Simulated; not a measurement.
# Na2Sc2Se4, a composed functional: a self-consistent calculation at fixed positions

Program: an electronic-structure code (development build), plane waves with its own PAW datasets. The cell is a crystal's, with a point defect. It was generated, and needn't be a real material.

## Input

Lengths are in Å, energies in eV and positions fractional. Keys for the starting density, mixing and convergence are left out.

```yaml
crystal:
  lattice:
    - [6.008013, 3.405471, -0.042665]
    - [-2.031496, 3.455397, 0.032323]
    - [-0.051626, -2.267663, 6.94719]
  atoms:
    - { symbol: Na, position: [0.016946, 0.043625, 0.013015] }
    - { symbol: Sc, position: [0.502492, 0.453343, 0.052019] }
    - { symbol: Sc, position: [0.263142, 0.738276, 0.501052] }
    - { symbol: Na, position: [0.708384, 0.262479, 0.552228] }
    - { symbol: Se, position: [0.117152, 0.378846, 0.726116] }
    - { symbol: Se, position: [0.594549, 0.825898, 0.695903] }
    - { symbol: Se, position: [0.333647, 0.136634, 0.301515] }
    - { symbol: Se, position: [0.909655, 0.61992, 0.24136] }
kpoints:
  mp_grid: { grid: [3, 5, 3], shift: [0.0, 0.5, 0.0] }
magnetization:
  spin_polarized: false
scf:
  occupations: { method: fermi_dirac }
  lower_state_search: "off"
hamiltonian:
  pseudopotentials: { kind: paw }
  xc:
    exchange: { pbe: { weight: 1.0, kappa: 1.16, mu: 0.1013 } }
    correlation: pbesol
total_charge: 2
basis:
  ecutwfc: 420
```

## Result

- Free energy: -28828.0952 eV per cell, -3603.5119 eV per atom (its zero depends on the PAW datasets)
- Energy extrapolated to zero smearing: -28827.9766 eV per cell
- Valence electrons: 102
- k-points at the start of the run: 23
- Spin: not polarised

Electrons near each atom are the smooth valence density's integral over a sphere (radii in Å: Na 1.40, Sc 1.40, Se 1.40). The spheres may overlap, only waves up to 11 Å⁻¹ are summed, and the values aren't ionic charges.

| Atom | Electrons |
|---|---|
| Na 1 | 8.31 |
| Sc 2 | 8.96 |
| Sc 3 | 9.57 |
| Na 4 | 8.49 |
| Se 5 | 14.72 |
| Se 6 | 14.91 |
| Se 7 | 14.99 |
| Se 8 | 14.69 |

Long-wave Fourier components of the smooth valence density, as its integral over the cell times exp(-iG·r), in electrons:

| h k l | d, Å | Re | Im |
|---|---|---|---|
| 0 0 1 | 6.955 | -11.3 | -1.10 |
| 1 0 0 | 6.799 | -0.33 | -8.64 |
| 1 0 -1 | 5.352 | 12.1 | 8.23 |
| 1 0 1 | 4.485 | 3.26 | -0.90 |
| 0 1 0 | 3.867 | -5.40 | -2.34 |
| 0 1 -1 | 3.834 | -1.23 | -2.84 |
| 0 0 2 | 3.478 | -16.8 | -14.8 |
| 1 -1 0 | 3.453 | 1.43 | -1.28 |
| 2 0 0 | 3.399 | 5.35 | -5.72 |
| 1 1 -1 | 3.393 | 1.80 | -0.04 |
| 1 0 -2 | 3.342 | -18.6 | -0.90 |
| 1 -1 1 | 3.290 | -19.5 | -7.38 |
| 2 0 -1 | 3.290 | -16.4 | 2.00 |
| 1 1 0 | 3.277 | -17.9 | -5.36 |

This state isn't known to be the ground state.
